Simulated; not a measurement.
# Mn8As8Zn4, a composed functional +U: a self-consistent calculation at fixed positions

Program: an electronic-structure code (development build), plane waves with its own PAW datasets. The cell is strained, with displaced atoms. It was generated, and needn't be a real material.

## Input

Lengths are in Å, energies in eV and positions fractional. Keys for the starting density, mixing and convergence are left out.

```yaml
crystal:
  lattice:
    - [6.160017, 3.52901, -0.019252]
    - [-4.127902, 7.094781, -0.053592]
    - [0.006048, -0.046117, 6.600179]
  atoms:
    - { symbol: Mn, position: [0.155635, 0.238845, 0.368527], spin: 4.5 }
    - { symbol: Mn, position: [0.177542, 0.758929, 0.348381], spin: 4.5 }
    - { symbol: Mn, position: [0.667048, 0.005182, 0.366694], spin: 4.5 }
    - { symbol: Mn, position: [0.659776, 0.511566, 0.378709], spin: 4.5 }
    - { symbol: Mn, position: [0.314912, 0.503434, 0.623742], spin: 4.5 }
    - { symbol: Mn, position: [0.336509, 0.017964, 0.64086], spin: 4.5 }
    - { symbol: Mn, position: [0.861063, 0.229389, 0.626354], spin: 4.5 }
    - { symbol: Mn, position: [0.839883, 0.753884, 0.5991], spin: 4.5 }
    - { symbol: As, position: [0.180949, 0.244375, 0.773902] }
    - { symbol: As, position: [0.156071, 0.745815, 0.75963] }
    - { symbol: As, position: [0.679553, 0.011204, 0.754013] }
    - { symbol: As, position: [0.682975, 0.503785, 0.732107] }
    - { symbol: As, position: [0.323548, 0.522996, 0.209773] }
    - { symbol: As, position: [0.336262, 0.009276, 0.222566] }
    - { symbol: As, position: [0.820227, 0.260687, 0.235224] }
    - { symbol: As, position: [0.848696, 0.760836, 0.253692] }
    - { symbol: Zn, position: [0.993371, 0.002058, 0.994725] }
    - { symbol: Zn, position: [0.002723, 0.510677, 0.003911] }
    - { symbol: Zn, position: [0.53638, 0.235838, 0.037746] }
    - { symbol: Zn, position: [0.490714, 0.737022, 0.998904] }
kpoints:
  mp_grid: { grid: [3, 3, 3], shift: [0.0, 0.0, 0.0] }
magnetization:
  spin_polarized: true
scf:
  occupations: { method: fermi_dirac, width: 0.1495 }
hamiltonian:
  pseudopotentials: { kind: paw }
  xc: { exchange: { rpw86: 0.77, slater: 0.23 }, correlation: pbesol }
  hubbard:
    projectors: all-electron-ortho-atomic
    sites: [{ species: Mn, l: d, u: 3.9, j: 0.72 }]
basis:
  ecutwfc: 420
```

## Result

- Free energy: -83376.0270 eV per cell, -4168.8013 eV per atom (its zero depends on the PAW datasets)
- Energy extrapolated to zero smearing: -83375.8444 eV per cell
- Valence electrons: 288
- k-points at the start of the run: 14
- Spin: collinear

Electrons near each atom are the smooth valence density's integral over a sphere (radii in Å: Mn 1.40, As 1.40, Zn 1.40). The spheres may overlap, only waves up to 11 Å⁻¹ are summed, and the values aren't ionic charges. The spin moments are the program's own, from other spheres that don't overlap.

| Atom | Electrons | Spin moment, μB |
|---|---|---|
| Mn 1 | 14.12 | -4.09 |
| Mn 2 | 14.32 | -3.93 |
| Mn 3 | 14.24 | -4.04 |
| Mn 4 | 14.26 | -3.90 |
| Mn 5 | 14.09 | 4.11 |
| Mn 6 | 14.16 | 3.98 |
| Mn 7 | 14.29 | 3.92 |
| Mn 8 | 14.42 | 3.74 |
| As 9 | 14.31 | -0.02 |
| As 10 | 14.22 | -0.03 |
| As 11 | 14.30 | -0.02 |
| As 12 | 14.24 | -0.01 |
| As 13 | 14.27 | 0.01 |
| As 14 | 14.27 | 0.02 |
| As 15 | 14.32 | 0.01 |
| As 16 | 14.41 | 0.00 |
| Zn 17 | 11.00 | 0.00 |
| Zn 18 | 10.99 | -0.01 |
| Zn 19 | 11.10 | -0.01 |
| Zn 20 | 10.98 | -0.01 |

Long-wave Fourier components of the smooth valence density, as its integral over the cell times exp(-iG·r), in electrons:

| h k l | d, Å | Re | Im |
|---|---|---|---|
| 0 1 0 | 8.207 | 4.21 | 0.63 |
| 1 0 0 | 7.099 | 6.03 | 0.34 |
| 0 0 1 | 6.600 | -23.4 | -4.81 |
| 1 -1 0 | 5.387 | -3.16 | 0.84 |
| 1 1 0 | 5.351 | 3.06 | 3.69 |
| 0 1 -1 | 5.176 | -2.97 | -1.93 |
| 0 1 1 | 5.111 | 3.15 | -0.98 |
| 1 0 -1 | 4.847 | -3.80 | -11.2 |
| 1 0 1 | 4.820 | -0.95 | -3.05 |
| 1 1 -1 | 4.183 | 2.98 | 6.25 |
| 1 -1 1 | 4.182 | -11.5 | 5.76 |
| 1 -1 -1 | 4.164 | -5.37 | -2.82 |
| 1 1 1 | 4.131 | 6.15 | -1.82 |
| 0 2 0 | 4.104 | -0.19 | -18.8 |

This state isn't known to be the ground state.
